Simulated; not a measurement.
# H8Pd2Mg4, r2SCAN +U: a self-consistent calculation at fixed positions

Program: an electronic-structure code (development build), plane waves with its own PAW datasets. The cell is a known structure type with other elements put in, then strained and with its atoms displaced. It was generated, and needn't be a real material.

## Input

Lengths are in Å, energies in eV and positions fractional. Keys for the starting density, mixing and convergence are left out.

```yaml
crystal:
  lattice:
    - [3.285042, 3.276502, -0.003902]
    - [3.29382, -3.285396, 0.007209]
    - [0.373369, 0.010913, -6.740946]
  atoms:
    - { symbol: H, position: [0.256514, 0.273278, 0.516773] }
    - { symbol: H, position: [0.740001, 0.747726, 0.491528] }
    - { symbol: Pd, position: [0.016801, 0.01183, 0.00065] }
    - { symbol: H, position: [0.24783, 0.268672, 0.887736] }
    - { symbol: H, position: [0.724974, 0.75291, 0.133763] }
    - { symbol: H, position: [0.427142, 0.429355, 0.280036] }
    - { symbol: H, position: [0.593014, 0.629464, 0.712692] }
    - { symbol: H, position: [0.249485, 0.795536, 0.984651] }
    - { symbol: H, position: [0.776221, 0.225335, 0.002934] }
    - { symbol: Pd, position: [0.515981, 0.490897, 0.485788] }
    - { symbol: Mg, position: [0.550718, 0.014475, 0.756931] }
    - { symbol: Mg, position: [0.962824, 0.432571, 0.250356] }
    - { symbol: Mg, position: [0.426138, 0.947898, 0.243289] }
    - { symbol: Mg, position: [0.018646, 0.542775, 0.766232] }
kpoints:
  mp_grid: { grid: [4, 4, 3], shift: [0.0, 0.5, 0.5] }
magnetization:
  spin_polarized: false
scf:
  occupations: { method: fermi_dirac, width: 0.0379 }
  lower_state_search: "off"
hamiltonian:
  pseudopotentials: { kind: paw }
  xc: r2scan
  hubbard:
    projectors: all-electron-ortho-atomic
    sites: [{ species: Pd, l: d, u_eff: 1.3 }]
basis:
  ecutwfc: 500
```

## Result

- Free energy: -21803.9977 eV per cell, -1557.4284 eV per atom (its zero depends on the PAW datasets)
- Energy extrapolated to zero smearing: -21803.9939 eV per cell
- Valence electrons: 84
- k-points at the start of the run: 24
- Spin: not polarised

Electrons near each atom are the smooth valence density's integral over a sphere (radii in Å: H 0.66, Pd 1.40, Mg 1.40). The spheres may overlap, only waves up to 11 Å⁻¹ are summed, and the values aren't ionic charges.

| Atom | Electrons |
|---|---|
| H 1 | 0.71 |
| H 2 | 0.71 |
| Pd 3 | 18.03 |
| H 4 | 0.69 |
| H 5 | 0.67 |
| H 6 | 0.77 |
| H 7 | 0.70 |
| H 8 | 0.80 |
| H 9 | 0.79 |
| Pd 10 | 18.04 |
| Mg 11 | 8.98 |
| Mg 12 | 8.99 |
| Mg 13 | 9.05 |
| Mg 14 | 8.95 |

Eigenvalues of the Hubbard occupation matrices (for one spin):

- Pd 3 4d: 0.79 0.94 0.98 0.99 0.99
- Pd 10 4d: 0.77 0.94 0.98 0.99 0.99

Long-wave Fourier components of the smooth valence density, as its integral over the cell times exp(-iG·r), in electrons:

| h k l | d, Å | Re | Im |
|---|---|---|---|
| 0 0 1 | 6.741 | 2.66 | -1.58 |
| 0 1 0 | 4.649 | -0.57 | -0.98 |
| 1 0 0 | 4.636 | -0.47 | -0.12 |
| 1 0 1 | 3.895 | 25.3 | -2.11 |
| 0 1 1 | 3.894 | 26.1 | 1.20 |
| 0 1 -1 | 3.764 | 29.4 | -1.37 |
| 1 0 -1 | 3.748 | 29.9 | -4.05 |
| 0 0 2 | 3.371 | -2.80 | 3.72 |
| 1 1 0 | 3.284 | -0.57 | -7.18 |
| 1 -1 0 | 3.281 | -1.13 | -0.84 |
| 1 1 1 | 3.018 | -13.7 | -5.40 |
| 1 -1 1 | 2.954 | -3.27 | 0.34 |
| 1 -1 -1 | 2.946 | -2.41 | 2.44 |
| 1 1 -1 | 2.891 | 13.9 | 2.05 |

This state isn't known to be the ground state.
